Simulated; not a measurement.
# Zn2P2Yb, a composed functional: a self-consistent calculation at fixed positions

Program: an electronic-structure code (development build), plane waves with its own PAW datasets. The cell is strained, with displaced atoms. It was generated, and needn't be a real material.

## Input

Lengths are in Å, energies in eV and positions fractional. Keys for the starting density, mixing and convergence are left out.

```yaml
crystal:
  lattice:
    - [1.992708, 3.483303, -0.103999]
    - [-1.977068, 3.474274, -0.03778]
    - [-0.110676, -0.136813, 6.797146]
  atoms:
    - { symbol: Zn, position: [0.311586, 0.398209, 0.638796] }
    - { symbol: Zn, position: [0.650247, 0.649173, 0.363465] }
    - { symbol: P, position: [0.359127, 0.321143, 0.239169] }
    - { symbol: P, position: [0.641508, 0.752901, 0.761019] }
    - { symbol: Yb, position: [0.019705, 0.984714, 0.001369], spin: 1.0 }
kpoints:
  mp_grid: { grid: [3, 3, 2], shift: [0, 0, 0] }
magnetization:
  spin_polarized: true
scf:
  occupations: { method: fermi_dirac }
hamiltonian:
  pseudopotentials: { kind: paw }
  xc: { exchange: pbe, correlation: pbe, exx: { coeff: 0.365 } }
basis:
  ecutwfc: 420
```

## Result

The hybrid ran on the mesh above. Its free energy and density were then corrected to a 5×5×3 mesh, by adding the change that a PBE run showed between the two meshes.

- Free energy: -21945.2825 eV per cell, -4389.0565 eV per atom (its zero depends on the PAW datasets)
- Valence electrons: 58
- k-points at the start of the run: 10
- Spin: collinear, with every site's spin moment under 0.01 μB

Electrons near each atom are the smooth valence density's integral over a sphere (radii in Å: Zn 1.40, P 1.39, Yb 1.40). The spheres may overlap, only waves up to 11 Å⁻¹ are summed, and the values aren't ionic charges.

| Atom | Electrons |
|---|---|
| Zn 1 | 11.27 |
| Zn 2 | 11.29 |
| P 3 | 4.72 |
| P 4 | 4.73 |
| Yb 5 | 22.26 |

Long-wave Fourier components of the smooth valence density, as its integral over the cell times exp(-iG·r), in electrons:

| h k l | d, Å | Re | Im |
|---|---|---|---|
| 0 0 1 | 6.790 | 8.23 | -0.09 |
| 1 1 0 | 3.477 | 9.90 | 0.39 |
| 1 0 0 | 3.452 | 5.96 | -3.25 |
| 0 1 0 | 3.441 | 4.18 | 3.85 |
| 0 0 2 | 3.395 | 10.2 | -0.27 |
| 1 1 -1 | 3.147 | 29.5 | 0.12 |
| 1 0 -1 | 3.139 | 13.8 | -2.73 |
| 0 1 1 | 3.080 | 29.8 | -0.25 |
| 0 1 -1 | 3.059 | 18.8 | 1.11 |
| 1 1 1 | 3.045 | 10.0 | -0.93 |
| 1 0 1 | 3.018 | 30.0 | -0.33 |
| 1 0 -2 | 2.482 | 30.2 | 0.36 |
| 1 1 -2 | 2.480 | 2.03 | -0.23 |
| 0 1 2 | 2.427 | 5.83 | 2.52 |

This state isn't known to be the ground state.
